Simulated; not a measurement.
# F8O16, r2SCAN: a self-consistent calculation at fixed positions

Program: an electronic-structure code (development build), plane waves with its own PAW datasets. The cell is disordered. It was generated, and needn't be a real material.

## Input

Lengths are in Å, energies in eV and positions fractional. Keys for the starting density, mixing and convergence are left out.

```yaml
crystal:
  lattice:
    - [5.398409, 0.799224, 0.472758]
    - [1.136521, 5.711968, 0.180457]
    - [-0.266854, -0.137693, 6.724137]
  atoms:
    - { symbol: F, position: [0.283718, 0.095145, 0.014335] }
    - { symbol: F, position: [0.465649, 0.167873, 0.238654] }
    - { symbol: F, position: [0.414635, 0.228853, 0.527296] }
    - { symbol: F, position: [0.195658, 0.798379, 0.043035] }
    - { symbol: F, position: [0.54714, 0.646391, 0.477633] }
    - { symbol: F, position: [0.965675, 0.491848, 0.36717] }
    - { symbol: F, position: [0.959255, 0.617053, 0.099128] }
    - { symbol: F, position: [0.666258, 0.520475, 0.21182] }
    - { symbol: O, position: [0.068298, 0.661708, 0.814825] }
    - { symbol: O, position: [0.942089, 0.188076, 0.176532] }
    - { symbol: O, position: [0.953008, 0.861835, 0.310021] }
    - { symbol: O, position: [0.762086, 0.219516, 0.482235] }
    - { symbol: O, position: [0.649032, 0.894547, 0.043283] }
    - { symbol: O, position: [0.295982, 0.525716, 0.23296] }
    - { symbol: O, position: [0.382736, 0.86048, 0.264315] }
    - { symbol: O, position: [0.541802, 0.376901, 0.982257] }
    - { symbol: O, position: [0.413685, 0.81534, 0.800536] }
    - { symbol: O, position: [0.559851, 0.099625, 0.782966] }
    - { symbol: O, position: [0.782479, 0.816977, 0.586503] }
    - { symbol: O, position: [0.991157, 0.353049, 0.908605] }
    - { symbol: O, position: [0.185496, 0.638091, 0.522334] }
    - { symbol: O, position: [0.721458, 0.5024, 0.712609] }
    - { symbol: O, position: [0.139028, 0.13567, 0.441229] }
    - { symbol: O, position: [0.916565, 0.031297, 0.898399] }
kpoints:
  mp_grid: { grid: [4, 4, 3], shift: [0.0, 0.5, 0.5] }
magnetization:
  spin_polarized: false
scf:
  occupations: { method: fermi_dirac }
  lower_state_search: "off"
hamiltonian:
  pseudopotentials: { kind: paw }
  xc: r2scan
basis:
  ecutwfc: 500
```

## Result

- Free energy: -15455.7183 eV per cell, -643.9883 eV per atom (its zero depends on the PAW datasets)
- Energy extrapolated to zero smearing: -15455.3540 eV per cell
- Valence electrons: 152
- k-points at the start of the run: 24
- Spin: not polarised

Electrons near each atom are the smooth valence density's integral over a sphere (radii in Å: F 0.96, O 0.95). The spheres may overlap, only waves up to 11 Å⁻¹ are summed, and the values aren't ionic charges.

| Atom | Electrons |
|---|---|
| F 1 | 6.52 |
| F 2 | 6.48 |
| F 3 | 6.48 |
| F 4 | 6.52 |
| F 5 | 6.48 |
| F 6 | 6.50 |
| F 7 | 6.51 |
| F 8 | 6.49 |
| O 9 | 5.11 |
| O 10 | 5.10 |
| O 11 | 5.12 |
| O 12 | 5.12 |
| O 13 | 5.11 |
| O 14 | 5.12 |
| O 15 | 5.12 |
| O 16 | 5.11 |
| O 17 | 5.10 |
| O 18 | 5.09 |
| O 19 | 5.10 |
| O 20 | 5.13 |
| O 21 | 5.10 |
| O 22 | 5.10 |
| O 23 | 5.11 |
| O 24 | 5.12 |

Long-wave Fourier components of the smooth valence density, as its integral over the cell times exp(-iG·r), in electrons:

| h k l | d, Å | Re | Im |
|---|---|---|---|
| 0 0 1 | 6.724 | 6.17 | -17.4 |
| 0 1 0 | 5.484 | -2.61 | 4.82 |
| 1 0 0 | 5.150 | -0.31 | 0.66 |
| 1 1 0 | 4.612 | -3.17 | -0.76 |
| 0 1 -1 | 4.276 | 10.0 | -2.94 |
| 0 1 1 | 4.224 | 6.46 | 5.92 |
| 1 0 1 | 4.182 | -1.00 | -7.64 |
| 1 0 -1 | 4.001 | 11.2 | -1.49 |
| 1 1 1 | 3.858 | -2.05 | -2.65 |
| 1 1 -1 | 3.750 | 4.68 | -1.14 |
| 0 0 2 | 3.362 | 7.59 | 3.56 |
| 1 -1 0 | 3.246 | -9.90 | -13.5 |
| 1 -1 1 | 2.966 | -11.4 | -8.00 |
| 1 -1 -1 | 2.882 | -3.82 | -1.15 |

This state isn't known to be the ground state.
